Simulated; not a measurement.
# Se2Er2, r2SCAN: a self-consistent calculation at fixed positions

Program: an electronic-structure code (development build), plane waves with its own PAW datasets. The cell is a known structure type with other elements put in, at an estimated volume. It was generated, and needn't be a real material.

## Input

Lengths are in Å, energies in eV and positions fractional. Keys for the starting density, mixing and convergence are left out.

```yaml
crystal:
  lattice:
    - [2.926231, 2.926231, 5.852462]
    - [-2.926231, 2.926231, 0.0]
    - [2.926231, 2.926231, 0.0]
  atoms:
    - { symbol: Se, position: [0.0, 0.5, 0.5] }
    - { symbol: Se, position: [0.5, 0.0, 0.5] }
    - { symbol: Er, position: [0.0, 0.0, 0.0], spin: 3.0 }
    - { symbol: Er, position: [0.5, 0.5, 0.0], spin: 3.0 }
kpoints:
  mp_grid: { grid: [3, 4, 5], shift: [0.5, 0.5, 0.0] }
magnetization:
  spin_polarized: true
scf:
  occupations: { method: fermi_dirac }
hamiltonian:
  pseudopotentials: { kind: paw }
  xc: r2scan
basis:
  ecutwfc: 500
```

## Result

- Free energy: -35163.7825 eV per cell, -8790.9456 eV per atom (its zero depends on the PAW datasets)
- Energy extrapolated to zero smearing: -35163.6857 eV per cell
- Valence electrons: 76
- k-points at the start of the run: 16
- Spin: collinear
- Total spin moment of the cell: about 5.1 μB

Electrons near each atom are the smooth valence density's integral over a sphere (radii in Å: Se 1.40, Er 1.40). The spheres may overlap, only waves up to 11 Å⁻¹ are summed, and the values aren't ionic charges. The spin moments are the program's own, from other spheres that don't overlap.

| Atom | Electrons | Spin moment, μB |
|---|---|---|
| Se 1 | 15.24 | -0.02 |
| Se 2 | 15.24 | -0.02 |
| Er 3 | 19.91 | 2.60 |
| Er 4 | 19.91 | 2.60 |

Long-wave Fourier components of the smooth valence density, as its integral over the cell times exp(-iG·r), in electrons:

| h k l | d, Å | Re | Im |
|---|---|---|---|
| 0 0 1 | 3.379 | 7.53 | 0.00 |
| 1 1 0 | 3.379 | 7.51 | 0.00 |
| 1 -1 0 | 3.379 | 7.51 | 0.00 |
| 2 0 1 | 3.379 | 7.54 | 0.00 |
| 1 1 1 | 2.926 | 50.0 | 0.00 |
| 1 -1 1 | 2.926 | 50.0 | 0.00 |
| 2 0 0 | 2.926 | 50.0 | 0.00 |
| 1 -1 -1 | 2.069 | 37.3 | 0.00 |
| 0 2 0 | 2.069 | 37.3 | 0.00 |
| 1 1 -1 | 2.069 | 37.3 | 0.00 |
| 3 1 1 | 2.069 | 37.3 | 0.00 |
| 2 0 2 | 2.069 | 37.3 | 0.00 |
| 3 -1 1 | 2.069 | 37.3 | 0.00 |
| 2 2 1 | 1.765 | 3.97 | 0.00 |

A later search on this cell and these settings reached a state 2.0 meV per atom lower, so the state above isn't the ground state. An open f shell has many self-consistent states, and a run often ends in a higher one.
